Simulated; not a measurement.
# S4Fe2K2, r2SCAN +U: a self-consistent calculation at fixed positions

Program: an electronic-structure code (development build), plane waves with its own PAW datasets. The cell matches entry 1527168 of the Crystallography Open Database, at 0.974 times its volume per atom.

## Input

Lengths are in Å, energies in eV and positions fractional. Keys for the starting density, mixing and convergence are left out.

```yaml
crystal:
  lattice:
    - [3.4940657, 5.59050513, 0.0]
    - [3.4940657, -5.59050513, 0.0]
    - [2.04835513, 0.0, -4.94516854]
  atoms:
    - { symbol: S, position: [0.306, 0.084, 0.9], spin: 0.0 }
    - { symbol: S, position: [0.916, 0.694, 0.6], spin: 0.0 }
    - { symbol: S, position: [0.694, 0.916, 0.1], spin: 0.0 }
    - { symbol: S, position: [0.084, 0.306, 0.4], spin: 0.0 }
    - { symbol: Fe, position: [0.992, 0.008, 0.75], spin: 4.0 }
    - { symbol: Fe, position: [0.008, 0.992, 0.25], spin: -4.0 }
    - { symbol: K, position: [0.355, 0.645, 0.75], spin: 0.0 }
    - { symbol: K, position: [0.645, 0.355, 0.25], spin: 0.0 }
kpoints:
  mp_grid: { grid: [3, 3, 4], shift: [0.5, 0.5, 0.0] }
magnetization:
  spin_polarized: true
scf:
  occupations: { method: methfessel_paxton, width: 0.1801 }
hamiltonian:
  pseudopotentials: { kind: paw }
  xc: r2scan
  hubbard:
    projectors: all-electron-ortho-atomic
    sites: [{ species: Fe, l: d, u_eff: 6.11 }]
basis:
  ecutwfc: 500
```

## Result

- Free energy: -15682.1271 eV per cell, -1960.2659 eV per atom (its zero depends on the PAW datasets)
- Energy extrapolated to zero smearing: -15682.1271 eV per cell
- Valence electrons: 74
- k-points at the start of the run: 14
- Spin: collinear
- Total spin moment of the cell: about 0.0 μB

Electrons near each atom are the smooth valence density's integral over a sphere (radii in Å: S 1.32, Fe 1.40, K 1.40). The spheres may overlap, only waves up to 11 Å⁻¹ are summed, and the values aren't ionic charges. The spin moments are the program's own, from other spheres that don't overlap.

| Atom | Electrons | Spin moment, μB |
|---|---|---|
| S 1 | 5.49 | -0.01 |
| S 2 | 5.49 | -0.01 |
| S 3 | 5.49 | 0.01 |
| S 4 | 5.49 | 0.01 |
| Fe 5 | 15.83 | 3.65 |
| Fe 6 | 15.83 | -3.65 |
| K 7 | 7.82 | 0.00 |
| K 8 | 7.82 | 0.00 |

Long-wave Fourier components of the smooth valence density, as its integral over the cell times exp(-iG·r), in electrons:

| h k l | d, Å | Re | Im |
|---|---|---|---|
| 1 0 0 | 5.591 | 24.3 | 0.00 |
| 0 1 0 | 5.591 | 24.3 | 0.00 |
| 1 -1 0 | 5.590 | 27.9 | 0.00 |
| 1 0 1 | 4.522 | 2.89 | 0.00 |
| 0 1 1 | 4.522 | -2.89 | 0.00 |
| 1 -1 1 | 3.704 | -5.63 | 0.00 |
| 1 -1 -1 | 3.704 | 5.63 | 0.00 |
| 1 1 0 | 3.228 | 25.0 | 0.00 |
| 2 -1 0 | 3.228 | 30.8 | 0.00 |
| 1 -2 0 | 3.228 | 30.8 | 0.00 |
| 1 0 -1 | 3.213 | -14.7 | 0.00 |
| 0 1 -1 | 3.213 | 14.7 | 0.00 |
| 2 -1 1 | 2.976 | -4.54 | 0.00 |
| 1 -2 -1 | 2.976 | 4.54 | 0.00 |

This state isn't known to be the ground state.
